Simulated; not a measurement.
# Cl, r2SCAN: a self-consistent calculation at fixed positions

Program: an electronic-structure code (development build), plane waves with its own PAW datasets. The system is an isolated atom, molecule or cluster in a periodic box.

## Input

Lengths are in Å, energies in eV and positions fractional. Keys for the starting density, mixing and convergence are left out.

```yaml
crystal:
  lattice:
    - [10.595166, 0.0, 0.0]
    - [0.0, 8.719806, 0.0]
    - [0.0, 0.0, 11.653661]
  atoms:
    - { symbol: Cl, position: [0.817541, 0.907766, 0.099017] }
kpoints:
  mp_grid: { grid: [1, 1, 1], shift: [0.0, 0.0, 0.0] }
magnetization:
  spin_polarized: false
scf:
  occupations: { method: cold, width: 0.0876 }
  lower_state_search: "off"
hamiltonian:
  pseudopotentials: { kind: paw }
  xc: r2scan
basis:
  ecutwfc: 500
```

## Result

- Free energy: -1081.5866 eV per cell, -1081.5866 eV per atom (its zero depends on the PAW datasets)
- Energy extrapolated to zero smearing: -1081.5791 eV per cell
- Valence electrons: 7
- k-points at the start of the run: 1
- Spin: not polarised

Electrons near each atom are the smooth valence density's integral over a sphere (radii in Å: Cl 1.28). The spheres may overlap, only waves up to 11 Å⁻¹ are summed, and the values aren't ionic charges.

| Atom | Electrons |
|---|---|
| Cl 1 | 5.83 |

Long-wave Fourier components of the smooth valence density, as its integral over the cell times exp(-iG·r), in electrons:

| h k l | d, Å | Re | Im |
|---|---|---|---|
| 0 0 1 | 11.654 | 5.41 | -3.88 |
| 1 0 0 | 10.595 | 2.71 | 6.00 |
| 0 1 0 | 8.720 | 5.36 | 3.51 |
| 1 0 1 | 7.840 | 5.43 | 3.14 |
| 1 0 -1 | 7.840 | -1.23 | 6.15 |
| 0 1 1 | 6.982 | 6.09 | -0.26 |
| 0 1 -1 | 6.982 | 2.20 | 5.69 |
| 1 1 0 | 6.733 | -0.93 | 5.96 |
| 1 -1 0 | 6.733 | 5.09 | 3.24 |
| 1 1 1 | 5.830 | 2.59 | 5.13 |
| 1 1 -1 | 5.830 | -4.03 | 4.10 |
| 1 -1 1 | 5.830 | 5.74 | -0.32 |
| 1 -1 -1 | 5.830 | 2.14 | 5.33 |
| 0 0 2 | 5.827 | 1.84 | -5.44 |

This state isn't known to be the ground state.
